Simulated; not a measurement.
# Au4P6, PBE: a self-consistent calculation at fixed positions

Program: an electronic-structure code (development build), plane waves with its own PAW datasets. The cell is strained, with displaced atoms. It was generated, and needn't be a real material.

## Input

Lengths are in Å, energies in eV and positions fractional. Keys for the starting density, mixing and convergence are left out.

```yaml
crystal:
  lattice:
    - [5.810445, -0.016793, 0.125413]
    - [2.925901, -7.000488, 0.085314]
    - [1.366478, 0.009666, -4.324375]
  atoms:
    - { symbol: Au, position: [0.114414, 0.783852, 0.00994] }
    - { symbol: Au, position: [0.887543, 0.213796, 0.993994] }
    - { symbol: Au, position: [0.49751, 0.500821, 0.507783] }
    - { symbol: Au, position: [0.005784, 0.498871, 0.513491] }
    - { symbol: P, position: [0.685452, 0.004971, 0.520061] }
    - { symbol: P, position: [0.315292, 0.997116, 0.472872] }
    - { symbol: P, position: [0.554639, 0.242348, 0.824319] }
    - { symbol: P, position: [0.195578, 0.241111, 0.192275] }
    - { symbol: P, position: [0.439857, 0.770382, 0.197713] }
    - { symbol: P, position: [0.795519, 0.764075, 0.820455] }
kpoints:
  mp_grid: { grid: [4, 3, 4], shift: [0.5, 0.0, 0.0] }
magnetization:
  spin_polarized: false
scf:
  occupations: { method: fermi_dirac }
  lower_state_search: "off"
hamiltonian:
  pseudopotentials: { kind: paw }
  xc: pbe
basis:
  ecutwfc: 420
```

## Result

- Free energy: -57131.6867 eV per cell, -5713.1687 eV per atom (its zero depends on the PAW datasets)
- Energy extrapolated to zero smearing: -57131.6782 eV per cell
- Valence electrons: 106
- k-points at the start of the run: 24
- Spin: not polarised

Electrons near each atom are the smooth valence density's integral over a sphere (radii in Å: Au 1.40, P 1.39). The spheres may overlap, only waves up to 11 Å⁻¹ are summed, and the values aren't ionic charges.

| Atom | Electrons |
|---|---|
| Au 1 | 18.08 |
| Au 2 | 18.12 |
| Au 3 | 18.04 |
| Au 4 | 18.08 |
| P 5 | 4.91 |
| P 6 | 5.11 |
| P 7 | 5.28 |
| P 8 | 5.17 |
| P 9 | 5.35 |
| P 10 | 5.13 |

Long-wave Fourier components of the smooth valence density, as the integral over the cell of the density times exp(-iG·r), in electrons:

| h k l | d, Å | Re | Im |
|---|---|---|---|
| 0 1 0 | 6.992 | -17.5 | -0.06 |
| 1 1 0 | 5.194 | 18.5 | 0.56 |
| 1 0 0 | 5.168 | 17.0 | -1.02 |
| 0 0 1 | 4.353 | -1.23 | 1.23 |
| 1 0 1 | 3.866 | 14.1 | 1.12 |
| 1 1 1 | 3.865 | 16.6 | -0.80 |
| 0 1 -1 | 3.706 | 27.3 | 2.09 |
| 0 1 1 | 3.685 | 29.9 | -2.18 |
| 1 2 0 | 3.590 | -9.97 | -0.73 |
| 1 -1 0 | 3.564 | -12.1 | 1.08 |
| 0 2 0 | 3.496 | -1.87 | 0.16 |
| 1 -1 1 | 3.046 | -6.83 | -0.83 |
| 1 2 1 | 3.045 | -3.47 | 0.43 |
| 1 1 -1 | 2.978 | 23.1 | 0.31 |

This state isn't known to be the ground state.
